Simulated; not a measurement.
# Fe2Ni4Se8, PBE: a self-consistent calculation at fixed positions

Program: an electronic-structure code (development build), plane waves with its own PAW datasets. The cell is a known structure type with other elements put in, then strained and with its atoms displaced. It was generated, and needn't be a real material.

## Input

Lengths are in Å, energies in eV and positions fractional. Keys for the starting density, mixing and convergence are left out.

```yaml
crystal:
  lattice:
    - [0.107113, 4.997227, 4.929093]
    - [5.0854, 0.173274, 4.862932]
    - [5.194929, 5.040596, 0.063745]
  atoms:
    - { symbol: Fe, position: [0.1412, 0.167705, 0.080252] }
    - { symbol: Fe, position: [0.927317, 0.886471, 0.844675] }
    - { symbol: Ni, position: [0.470252, 0.514094, 0.477608] }
    - { symbol: Ni, position: [0.008514, 0.510018, 0.508115] }
    - { symbol: Ni, position: [0.516748, 0.503429, 0.980227] }
    - { symbol: Ni, position: [0.47487, 0.005986, 0.490498] }
    - { symbol: Se, position: [0.288078, 0.244762, 0.225614] }
    - { symbol: Se, position: [0.326453, 0.734655, 0.703952] }
    - { symbol: Se, position: [0.235775, 0.255919, 0.739215] }
    - { symbol: Se, position: [0.734383, 0.2748, 0.77136] }
    - { symbol: Se, position: [0.750117, 0.266461, 0.170624] }
    - { symbol: Se, position: [0.685268, 0.771761, 0.762924] }
    - { symbol: Se, position: [0.3228, 0.720124, 0.208894] }
    - { symbol: Se, position: [0.75918, 0.715424, 0.284522] }
kpoints:
  mp_grid: { grid: [3, 3, 3], shift: [0.5, 0.5, 0.5] }
magnetization:
  spin_polarized: false
scf:
  occupations: { method: fermi_dirac }
  lower_state_search: "off"
hamiltonian:
  pseudopotentials: { kind: paw }
  xc: pbe
basis:
  ecutwfc: 420
```

## Result

- Free energy: -76070.8287 eV per cell, -5433.6306 eV per atom (its zero depends on the PAW datasets)
- Energy extrapolated to zero smearing: -76070.6466 eV per cell
- Valence electrons: 232
- k-points at the start of the run: 14
- Spin: not polarised

Electrons near each atom are the smooth valence density's integral over a sphere (radii in Å: Fe 1.40, Ni 1.38, Se 1.40). The spheres may overlap, only waves up to 11 Å⁻¹ are summed, and the values aren't ionic charges.

| Atom | Electrons |
|---|---|
| Fe 1 | 16.42 |
| Fe 2 | 15.72 |
| Ni 3 | 17.98 |
| Ni 4 | 17.74 |
| Ni 5 | 18.79 |
| Ni 6 | 18.19 |
| Se 7 | 15.27 |
| Se 8 | 15.51 |
| Se 9 | 15.55 |
| Se 10 | 15.24 |
| Se 11 | 15.33 |
| Se 12 | 15.19 |
| Se 13 | 15.32 |
| Se 14 | 15.02 |

Long-wave Fourier components of the smooth valence density, as its integral over the cell times exp(-iG·r), in electrons:

| h k l | d, Å | Re | Im |
|---|---|---|---|
| 1 1 1 | 5.857 | 29.3 | 0.19 |
| 0 0 1 | 5.754 | -4.64 | 6.42 |
| 1 0 0 | 5.696 | -31.3 | -7.36 |
| 0 1 0 | 5.591 | -23.6 | -1.38 |
| 0 1 1 | 5.083 | -0.77 | -10.7 |
| 1 0 1 | 4.928 | 1.75 | 12.4 |
| 1 1 0 | 4.863 | -0.24 | -15.2 |
| 1 1 2 | 3.617 | -20.3 | -4.55 |
| 1 0 -1 | 3.516 | 22.0 | 2.40 |
| 1 2 1 | 3.511 | -23.6 | 7.93 |
| 2 1 1 | 3.508 | -27.1 | 15.0 |
| 1 -1 0 | 3.464 | 25.7 | 9.31 |
| 0 1 -1 | 3.416 | 20.9 | -23.2 |
| 1 2 2 | 3.088 | -34.6 | -13.4 |

This state isn't known to be the ground state.
